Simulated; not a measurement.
# Cu2O4Cr2, PBE +U: a self-consistent calculation at fixed positions

Program: an electronic-structure code (development build), plane waves with its own PAW datasets. The cell is strained, with displaced atoms. It was generated, and needn't be a real material.

## Input

Lengths are in Å, energies in eV and positions fractional. Keys for the starting density, mixing and convergence are left out.

```yaml
crystal:
  lattice:
    - [2.820755, -0.091921, -0.066885]
    - [-1.489983, 2.56217, -0.101186]
    - [-0.256384, -0.595896, 12.040935]
  atoms:
    - { symbol: Cu, position: [0.320483, 0.659784, 0.248657], spin: 1.0 }
    - { symbol: Cu, position: [0.659603, 0.325745, 0.751368], spin: -1.0 }
    - { symbol: O, position: [0.299692, 0.612091, 0.083629] }
    - { symbol: O, position: [0.639175, 0.332074, 0.595582] }
    - { symbol: O, position: [0.345151, 0.741291, 0.40809] }
    - { symbol: O, position: [0.707795, 0.441145, 0.904695] }
    - { symbol: Cr, position: [0.966748, 0.974892, 0.016939], spin: 3.0 }
    - { symbol: Cr, position: [0.011254, 0.073355, 0.509364], spin: -3.0 }
kpoints:
  mp_grid: { grid: [7, 7, 2], shift: [0.5, 0.0, 0.0] }
magnetization:
  spin_polarized: true
scf:
  occupations: { method: fermi_dirac }
hamiltonian:
  pseudopotentials: { kind: paw }
  xc: pbe
  hubbard:
    projectors: atomic
    sites:
      - { species: Cr, l: d, u_eff: 2.5 }
      - { species: Cu, l: d, u_eff: 2.27 }
basis:
  ecutwfc: 420
```

## Result

- Free energy: -22269.5332 eV per cell, -2783.6917 eV per atom (its zero depends on the PAW datasets)
- Energy extrapolated to zero smearing: -22269.5301 eV per cell
- Valence electrons: 90
- k-points at the start of the run: 50
- Spin: collinear
- Total spin moment of the cell: about 0.0 μB

Electrons near each atom are the smooth valence density's integral over a sphere (radii in Å: Cu 1.40, O 0.95, Cr 1.40). The spheres may overlap, only waves up to 11 Å⁻¹ are summed, and the values aren't ionic charges. The spin moments are the program's own, from other spheres that don't overlap.

| Atom | Electrons | Spin moment, μB |
|---|---|---|
| Cu 1 | 18.61 | 0.02 |
| Cu 2 | 18.88 | 0.00 |
| O 3 | 5.91 | -0.04 |
| O 4 | 5.84 | 0.02 |
| O 5 | 5.70 | 0.04 |
| O 6 | 5.72 | 0.01 |
| Cr 7 | 14.95 | 2.09 |
| Cr 8 | 14.45 | -2.21 |

Long-wave Fourier components of the smooth valence density, as its integral over the cell times exp(-iG·r), in electrons:

| h k l | d, Å | Re | Im |
|---|---|---|---|
| 0 0 1 | 11.980 | 0.43 | -0.14 |
| 0 0 2 | 5.990 | -1.72 | -3.67 |
| 0 0 3 | 3.994 | -0.39 | -1.66 |
| 0 0 4 | 2.995 | 34.8 | -6.50 |
| 1 -1 0 | 2.527 | -4.27 | 1.78 |
| 0 1 -1 | 2.502 | -32.6 | 6.44 |
| 0 1 0 | 2.502 | -6.49 | -1.32 |
| 1 -1 1 | 2.477 | 32.2 | -0.32 |
| 1 -1 -1 | 2.468 | -27.0 | -3.07 |
| 0 1 -2 | 2.400 | 27.0 | 1.06 |
| 0 1 1 | 2.399 | 25.5 | 4.48 |
| 0 0 5 | 2.396 | 0.70 | -3.45 |
| 1 0 0 | 2.385 | -3.47 | 0.11 |
| 1 0 -1 | 2.381 | 31.0 | 4.20 |

This state isn't known to be the ground state.
